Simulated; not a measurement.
# Pt4H4Tm2, PBE: a self-consistent calculation at fixed positions

Program: an electronic-structure code (development build), plane waves with its own PAW datasets. The cell is a known structure type with other elements put in, at an estimated volume. It was generated, and needn't be a real material.

## Input

Lengths are in Å, energies in eV and positions fractional. Keys for the starting density, mixing and convergence are left out.

```yaml
crystal:
  lattice:
    - [7.78070521, 0.0, 0.0]
    - [-1.9451763, 3.36914563, 0.0]
    - [0.0, 0.0, 3.97177846]
  atoms:
    - { symbol: Pt, position: [0.16665, 0.6667, 0.5], spin: 0.0 }
    - { symbol: Pt, position: [0.66665, 0.6667, 0.5], spin: 0.0 }
    - { symbol: Pt, position: [0.3333, 0.3333, 0.5], spin: 0.0 }
    - { symbol: Pt, position: [0.8333, 0.3333, 0.5], spin: 0.0 }
    - { symbol: H, position: [0.33335, 0.3333, 0.0], spin: 0.0 }
    - { symbol: H, position: [0.83335, 0.3333, 0.0], spin: 0.0 }
    - { symbol: H, position: [0.1667, 0.6667, 0.0], spin: 0.0 }
    - { symbol: H, position: [0.6667, 0.6667, 0.0], spin: 0.0 }
    - { symbol: Tm, position: [0.0, 0.0, 0.0], spin: 2.0 }
    - { symbol: Tm, position: [0.5, 0.0, 0.0], spin: 2.0 }
kpoints:
  mp_grid: { grid: [3, 5, 5], shift: [0.0, 0.0, 0.5] }
magnetization:
  spin_polarized: true
scf:
  occupations: { method: fermi_dirac }
hamiltonian:
  pseudopotentials: { kind: paw }
  xc: pbe
basis:
  ecutwfc: 420
```

## Result

- Free energy: -75976.1834 eV per cell, -7597.6183 eV per atom (its zero depends on the PAW datasets)
- Energy extrapolated to zero smearing: -75975.9703 eV per cell
- Valence electrons: 122
- k-points at the start of the run: 38 (the crystal's symmetry wasn't imposed)
- Spin: collinear
- Total spin moment of the cell: about 2.7 μB

Electrons near each atom are the smooth valence density's integral over a sphere (radii in Å: Pt 1.40, H 0.66, Tm 1.40). The spheres may overlap, only waves up to 11 Å⁻¹ are summed, and the values aren't ionic charges. The spin moments are the program's own, from other spheres that don't overlap.

| Atom | Electrons | Spin moment, μB |
|---|---|---|
| Pt 1 | 18.07 | 0.01 |
| Pt 2 | 18.07 | 0.01 |
| Pt 3 | 18.07 | 0.01 |
| Pt 4 | 18.07 | 0.01 |
| H 5 | 0.69 | 0.00 |
| H 6 | 0.69 | 0.00 |
| H 7 | 0.69 | 0.00 |
| H 8 | 0.69 | 0.00 |
| Tm 9 | 21.16 | 1.35 |
| Tm 10 | 21.16 | 1.35 |

Long-wave Fourier components of the smooth valence density, as its integral over the cell times exp(-iG·r), in electrons:

| h k l | d, Å | Re | Im |
|---|---|---|---|
| 0 0 1 | 3.972 | -13.9 | 0.00 |
| 0 1 0 | 3.369 | 8.25 | 0.00 |
| 2 0 0 | 3.369 | 8.25 | -0.01 |
| 2 -1 0 | 3.369 | 8.24 | -0.01 |
| 0 1 1 | 2.569 | 45.7 | 0.00 |
| 0 1 -1 | 2.569 | 45.7 | 0.00 |
| 2 0 1 | 2.569 | 45.7 | 0.01 |
| 2 0 -1 | 2.569 | 45.7 | 0.01 |
| 2 -1 1 | 2.569 | 45.7 | 0.01 |
| 2 -1 -1 | 2.569 | 45.7 | 0.01 |
| 0 0 2 | 1.986 | 49.5 | 0.00 |
| 2 1 0 | 1.945 | 48.5 | 0.01 |
| 2 -2 0 | 1.945 | 48.5 | 0.01 |
| 4 -1 0 | 1.945 | 48.5 | 0.01 |

This state isn't known to be the ground state. An open f shell has many self-consistent states, and a run often ends in a higher one.
